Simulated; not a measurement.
# DyP6Re2, r2SCAN: a self-consistent calculation at fixed positions

Program: an electronic-structure code (development build), plane waves with its own PAW datasets. The system is an isolated atom, molecule or cluster in a periodic box.

## Input

Lengths are in Å, energies in eV and positions fractional. Keys for the starting density, mixing and convergence are left out.

```yaml
crystal:
  lattice:
    - [16.040046, 0.0, 0.0]
    - [0.0, 13.609989, 0.0]
    - [0.0, 0.0, 15.928493]
  atoms:
    - { symbol: Dy, position: [0.565110048, 0.502184603, 0.569439373] }
    - { symbol: P, position: [0.70253937, 0.45014178, 0.578823961] }
    - { symbol: P, position: [0.433168219, 0.553529089, 0.561687574] }
    - { symbol: P, position: [0.588344901, 0.552161172, 0.433499668] }
    - { symbol: P, position: [0.604985894, 0.649427926, 0.61715866] }
    - { symbol: P, position: [0.525331461, 0.350572074, 0.515742091] }
    - { symbol: P, position: [0.543701323, 0.452377023, 0.700456139] }
    - { symbol: Re, position: [0.29746063, 0.610077462, 0.545370831] }
    - { symbol: Re, position: [0.616114574, 0.603398197, 0.299543861] }
kpoints:
  mp_grid: { grid: [1, 1, 1], shift: [0.0, 0.0, 0.0] }
magnetization:
  spin_polarized: false
scf:
  occupations: { method: fermi_dirac }
  lower_state_search: standard
hamiltonian:
  pseudopotentials: { kind: paw }
  xc: r2scan
basis:
  ecutwfc: 500
```

## Result

- Free energy: -36901.3927 eV per cell, -4100.1547 eV per atom (its zero depends on the PAW datasets)
- Energy extrapolated to zero smearing: -36901.0647 eV per cell
- Valence electrons: 80
- k-points at the start of the run: 1
- Spin: not polarised

Electrons near each atom are the smooth valence density's integral over a sphere (radii in Å: Dy 1.40, P 1.39, Re 1.40). The spheres may overlap, only waves up to 11 Å⁻¹ are summed, and the values aren't ionic charges.

| Atom | Electrons |
|---|---|
| Dy 1 | 19.45 |
| P 2 | 4.09 |
| P 3 | 4.58 |
| P 4 | 4.52 |
| P 5 | 4.23 |
| P 6 | 4.11 |
| P 7 | 4.23 |
| Re 8 | 13.16 |
| Re 9 | 13.18 |

Long-wave Fourier components of the smooth valence density, as its integral over the cell times exp(-iG·r), in electrons:

| h k l | d, Å | Re | Im |
|---|---|---|---|
| 1 0 0 | 16.040 | -56.4 | 13.8 |
| 0 0 1 | 15.928 | -59.3 | 9.00 |
| 0 1 0 | 13.610 | -65.8 | 18.3 |
| 1 0 1 | 11.302 | 46.8 | -10.9 |
| 1 0 -1 | 11.302 | 34.8 | 1.86 |
| 1 1 0 | 10.378 | 49.7 | -22.1 |
| 1 -1 0 | 10.378 | 44.4 | -3.17 |
| 0 1 1 | 10.347 | 54.3 | -20.3 |
| 0 1 -1 | 10.347 | 43.7 | -3.00 |
| 1 1 1 | 8.695 | -49.4 | 24.2 |
| 1 1 -1 | 8.695 | -31.6 | -3.92 |
| 1 -1 1 | 8.695 | -27.4 | -0.81 |
| 1 -1 -1 | 8.695 | -28.9 | 1.50 |
| 2 0 0 | 8.020 | 13.1 | -30.0 |

This state isn't known to be the ground state.
